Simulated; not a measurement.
# Co3YbB2, r2SCAN: a self-consistent calculation at fixed positions

Program: an electronic-structure code (development build), plane waves with its own PAW datasets. The cell is strained, with displaced atoms. It was generated, and needn't be a real material.

## Input

Lengths are in Å, energies in eV and positions fractional. Keys for the starting density, mixing and convergence are left out.

```yaml
crystal:
  lattice:
    - [4.998333, -0.030758, 0.041441]
    - [-2.525804, 4.29469, 0.009087]
    - [0.025106, 0.020852, 3.051182]
  atoms:
    - { symbol: Co, position: [0.475166, 0.989188, 0.46001], spin: 3.0 }
    - { symbol: Co, position: [0.522477, 0.526826, 0.508871], spin: -3.0 }
    - { symbol: Co, position: [0.986173, 0.516071, 0.458825], spin: 3.0 }
    - { symbol: Yb, position: [0.998297, 0.009114, 0.936384], spin: -1.0 }
    - { symbol: B, position: [0.338332, 0.674559, 0.024525] }
    - { symbol: B, position: [0.635555, 0.328085, 0.015759] }
kpoints:
  mp_grid: { grid: [4, 4, 6], shift: [0.0, 0.5, 0.5] }
magnetization:
  spin_polarized: true
scf:
  occupations: { method: fermi_dirac, width: 0.0518 }
hamiltonian:
  pseudopotentials: { kind: paw }
  xc: r2scan
basis:
  ecutwfc: 500
```

## Result

- Free energy: -29514.9579 eV per cell, -4919.1596 eV per atom (its zero depends on the PAW datasets)
- Energy extrapolated to zero smearing: -29514.9368 eV per cell
- Valence electrons: 81
- k-points at the start of the run: 48
- Spin: collinear
- Total spin moment of the cell: about 1.4 μB

Electrons near each atom are the smooth valence density's integral over a sphere (radii in Å: Co 1.39, Yb 1.40, B 1.15). The spheres may overlap, only waves up to 11 Å⁻¹ are summed, and the values aren't ionic charges. The spin moments are the program's own, from other spheres that don't overlap.

| Atom | Electrons | Spin moment, μB |
|---|---|---|
| Co 1 | 17.49 | 0.74 |
| Co 2 | 17.46 | -0.48 |
| Co 3 | 17.32 | 0.81 |
| Yb 4 | 22.17 | 0.49 |
| B 5 | 3.12 | -0.02 |
| B 6 | 3.06 | -0.01 |

Long-wave Fourier components of the smooth valence density, as its integral over the cell times exp(-iG·r), in electrons:

| h k l | d, Å | Re | Im |
|---|---|---|---|
| 1 -1 0 | 4.339 | 3.43 | -2.46 |
| 1 0 0 | 4.292 | 2.76 | 1.06 |
| 0 1 0 | 4.279 | 3.24 | 3.81 |
| 0 0 1 | 3.051 | -19.3 | 0.29 |
| 1 0 1 | 2.512 | 23.0 | 4.29 |
| 1 -1 1 | 2.504 | 21.7 | 15.7 |
| 0 1 1 | 2.501 | 24.3 | 0.66 |
| 2 -1 0 | 2.499 | 4.99 | 2.41 |
| 1 -2 0 | 2.491 | 4.55 | 2.79 |
| 1 -1 -1 | 2.487 | 23.9 | -8.54 |
| 0 1 -1 | 2.468 | 22.6 | -9.63 |
| 1 1 0 | 2.464 | 4.56 | -6.28 |
| 1 0 -1 | 2.462 | 23.5 | -5.79 |
| 2 -2 0 | 2.170 | 41.6 | 7.64 |

This state isn't known to be the ground state.
